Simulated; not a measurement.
# S6P2Ag2, revPBE with spin-orbit coupling: a self-consistent calculation at fixed positions

Program: an electronic-structure code (development build), plane waves with its own PAW datasets. The cell matches entry 2105351 of the Crystallography Open Database, at 1.014 times its volume per atom.

## Input

Lengths are in Å, energies in eV and positions fractional. Keys for the starting density, mixing and convergence are left out.

```yaml
crystal:
  lattice:
    - [5.631088, 3.515286, 0.0]
    - [5.631088, -3.515286, 0.0]
    - [1.577076, -3.515286, -5.412044]
  atoms:
    - { symbol: S, position: [0.1818, 0.1349, 0.0469] }
    - { symbol: S, position: [0.8182, 0.8651, 0.9531] }
    - { symbol: P, position: [0.3455, 0.937, 0.4085] }
    - { symbol: P, position: [0.6545, 0.063, 0.5915] }
    - { symbol: S, position: [0.279, 0.221, 0.5] }
    - { symbol: S, position: [0.721, 0.779, 0.5] }
    - { symbol: S, position: [0.2905, 0.6485, 0.642] }
    - { symbol: S, position: [0.7095, 0.3515, 0.358] }
    - { symbol: Ag, position: [0.2715, 0.7285, 0.0] }
    - { symbol: Ag, position: [0.7285, 0.2715, 0.0] }
kpoints:
  mp_grid: { grid: [3, 4, 4], shift: [0.5, 0.0, 0.0] }
magnetization:
  noncollinear: true
  spin_orbit: true
scf:
  occupations: { method: fermi_dirac }
hamiltonian:
  pseudopotentials: { kind: paw_fr }
  xc: revpbe
basis:
  ecutwfc: 420
```

## Result

- Free energy: -22142.0151 eV per cell, -2214.2015 eV per atom (its zero depends on the PAW datasets)
- Energy extrapolated to zero smearing: -22142.0148 eV per cell
- Valence electrons: 84
- k-points at the start of the run: 26
- Spin: spinor wavefunctions, with every site's spin moment under 0.01 μB

Electrons near each atom are the smooth valence density's integral over a sphere (radii in Å: S 1.32, P 1.39, Ag 1.40). The spheres may overlap, only waves up to 11 Å⁻¹ are summed, and the values aren't ionic charges.

| Atom | Electrons |
|---|---|
| S 1 | 5.47 |
| S 2 | 5.47 |
| P 3 | 5.53 |
| P 4 | 5.53 |
| S 5 | 5.49 |
| S 6 | 5.49 |
| S 7 | 5.46 |
| S 8 | 5.46 |
| Ag 9 | 17.93 |
| Ag 10 | 17.93 |

Long-wave Fourier components of the smooth valence density, as the integral over the cell of the density times exp(-iG·r), in electrons:

| h k l | d, Å | Re | Im |
|---|---|---|---|
| 0 1 1 | 5.544 | -8.66 | 0.00 |
| 1 0 0 | 5.544 | -8.66 | 0.00 |
| 0 0 1 | 5.412 | 21.1 | 0.00 |
| 1 1 0 | 5.406 | 27.3 | 0.00 |
| 0 1 0 | 4.874 | 3.85 | 0.00 |
| 1 0 -1 | 4.874 | 3.85 | 0.00 |
| 1 1 1 | 4.507 | 24.5 | 0.00 |
| 1 -1 -1 | 3.515 | -15.5 | 0.00 |
| 1 1 -1 | 3.381 | 33.6 | 0.00 |
| 1 0 1 | 3.310 | 3.81 | 0.00 |
| 0 1 2 | 3.310 | 3.81 | 0.00 |
| 1 2 1 | 3.308 | -10.6 | 0.00 |
| 2 1 0 | 3.308 | -10.6 | 0.00 |
| 1 -1 0 | 2.948 | -20.5 | 0.00 |

This state isn't known to be the ground state.
